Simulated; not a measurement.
# Sb2Te3Sn, a composed functional: a self-consistent calculation at fixed positions

Program: an electronic-structure code (development build), plane waves with its own PAW datasets. The cell is a crystal's, with a point defect. It was generated, and needn't be a real material.

## Input

Lengths are in Å, energies in eV and positions fractional. Keys for the starting density, mixing and convergence are left out.

```yaml
crystal:
  lattice:
    - [4.313948, -0.000638, -0.00359]
    - [-2.157526, 3.732933, 0.007913]
    - [-2.168735, 1.267306, 13.897253]
  atoms:
    - { symbol: Sb, position: [0.455595, 0.636524, 0.279553] }
    - { symbol: Sb, position: [0.622661, 0.55746, 0.714363] }
    - { symbol: Te, position: [0.117605, 0.776815, 0.424863] }
    - { symbol: Sn, position: [0.910165, 0.909604, 0.960908] }
    - { symbol: Te, position: [0.247612, 0.678765, 0.841247] }
    - { symbol: Te, position: [0.793013, 0.276338, 0.14644] }
kpoints:
  mp_grid: { grid: [5, 5, 2], shift: [0.0, 0.5, 0.5] }
magnetization:
  spin_polarized: false
scf:
  occupations: { method: fermi_dirac }
  lower_state_search: "off"
hamiltonian:
  pseudopotentials: { kind: paw }
  xc: { exchange: rpbe, correlation: lyp }
basis:
  ecutwfc: 420
```

## Result

- Free energy: -39960.6933 eV per cell, -6660.1156 eV per atom (its zero depends on the PAW datasets)
- Energy extrapolated to zero smearing: -39960.6277 eV per cell
- Valence electrons: 92
- k-points at the start of the run: 25
- Spin: not polarised

Electrons near each atom are the smooth valence density's integral over a sphere (radii in Å: Sb 1.40, Te 1.40, Sn 1.40). The spheres may overlap, only waves up to 11 Å⁻¹ are summed, and the values aren't ionic charges.

| Atom | Electrons |
|---|---|
| Sb 1 | 12.92 |
| Sb 2 | 12.97 |
| Te 3 | 14.00 |
| Sn 4 | 12.12 |
| Te 5 | 14.19 |
| Te 6 | 14.09 |

Long-wave Fourier components of the smooth valence density, as its integral over the cell times exp(-iG·r), in electrons:

| h k l | d, Å | Re | Im |
|---|---|---|---|
| 0 0 1 | 13.893 | 11.2 | -3.22 |
| 0 0 2 | 6.947 | -14.7 | 15.6 |
| 0 0 3 | 4.631 | -4.55 | -7.28 |
| 1 -1 -1 | 3.722 | -6.38 | 0.33 |
| 1 0 0 | 3.720 | 2.02 | 1.65 |
| 0 1 0 | 3.717 | -13.0 | 26.3 |
| 0 1 1 | 3.676 | -3.42 | -12.2 |
| 1 0 -1 | 3.676 | 2.57 | 12.3 |
| 1 -1 0 | 3.675 | -3.57 | 1.65 |
| 1 -1 -2 | 3.520 | -0.02 | -10.8 |
| 1 0 1 | 3.516 | 8.85 | 9.10 |
| 0 1 -1 | 3.510 | 14.4 | -3.88 |
| 0 0 4 | 3.473 | -0.94 | 16.1 |
| 0 1 2 | 3.411 | -6.13 | 3.27 |

This state isn't known to be the ground state.
